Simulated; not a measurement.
# HfSi, PBE: a self-consistent calculation at fixed positions

Program: an electronic-structure code (development build), plane waves with its own PAW datasets. The cell is a known structure type with other elements put in, at an estimated volume. It was generated, and needn't be a real material.

## Input

Lengths are in Å, energies in eV and positions fractional. Keys for the starting density, mixing and convergence are left out.

```yaml
crystal:
  lattice:
    - [0.0, 2.537824, 2.537824]
    - [2.537824, 0.0, 2.537824]
    - [2.537824, 2.537824, 0.0]
  atoms:
    - { symbol: Hf, position: [0.5, 0.5, 0.5] }
    - { symbol: Si, position: [0.0, 0.0, 0.0] }
kpoints:
  mp_grid: { grid: [6, 6, 6], shift: [0.0, 0.0, 0.0] }
magnetization:
  spin_polarized: false
scf:
  occupations: { method: fermi_dirac }
  lower_state_search: "off"
hamiltonian:
  pseudopotentials: { kind: paw }
  xc: pbe
basis:
  ecutwfc: 420
```

## Result

- Free energy: -16357.8934 eV per cell, -8178.9467 eV per atom (its zero depends on the PAW datasets)
- Energy extrapolated to zero smearing: -16357.8856 eV per cell
- Valence electrons: 30
- k-points at the start of the run: 16
- Spin: not polarised

Electrons near each atom are the smooth valence density's integral over a sphere (radii in Å: Hf 1.40, Si 1.40). The spheres may overlap, only waves up to 11 Å⁻¹ are summed, and the values aren't ionic charges.

| Atom | Electrons |
|---|---|
| Hf 1 | 24.38 |
| Si 2 | 3.99 |

Long-wave Fourier components of the smooth valence density, as its integral over the cell times exp(-iG·r), in electrons:

| h k l | d, Å | Re | Im |
|---|---|---|---|
| 0 1 0 | 2.930 | -16.1 | 0.00 |
| 1 0 0 | 2.930 | -16.1 | 0.00 |
| 0 0 1 | 2.930 | -16.1 | 0.00 |
| 1 1 1 | 2.930 | -16.1 | 0.00 |
| 0 1 1 | 2.538 | 16.0 | 0.00 |
| 1 0 1 | 2.538 | 16.0 | 0.00 |
| 1 1 0 | 2.538 | 16.0 | 0.00 |
| 1 -1 0 | 1.794 | 10.4 | 0.00 |
| 1 2 1 | 1.794 | 10.4 | 0.00 |
| 2 1 1 | 1.794 | 10.4 | 0.00 |
| 0 1 -1 | 1.794 | 10.4 | 0.00 |
| 1 0 -1 | 1.794 | 10.4 | 0.00 |
| 1 1 2 | 1.794 | 10.4 | 0.00 |
| 0 2 1 | 1.530 | -8.36 | 0.00 |

This state isn't known to be the ground state.
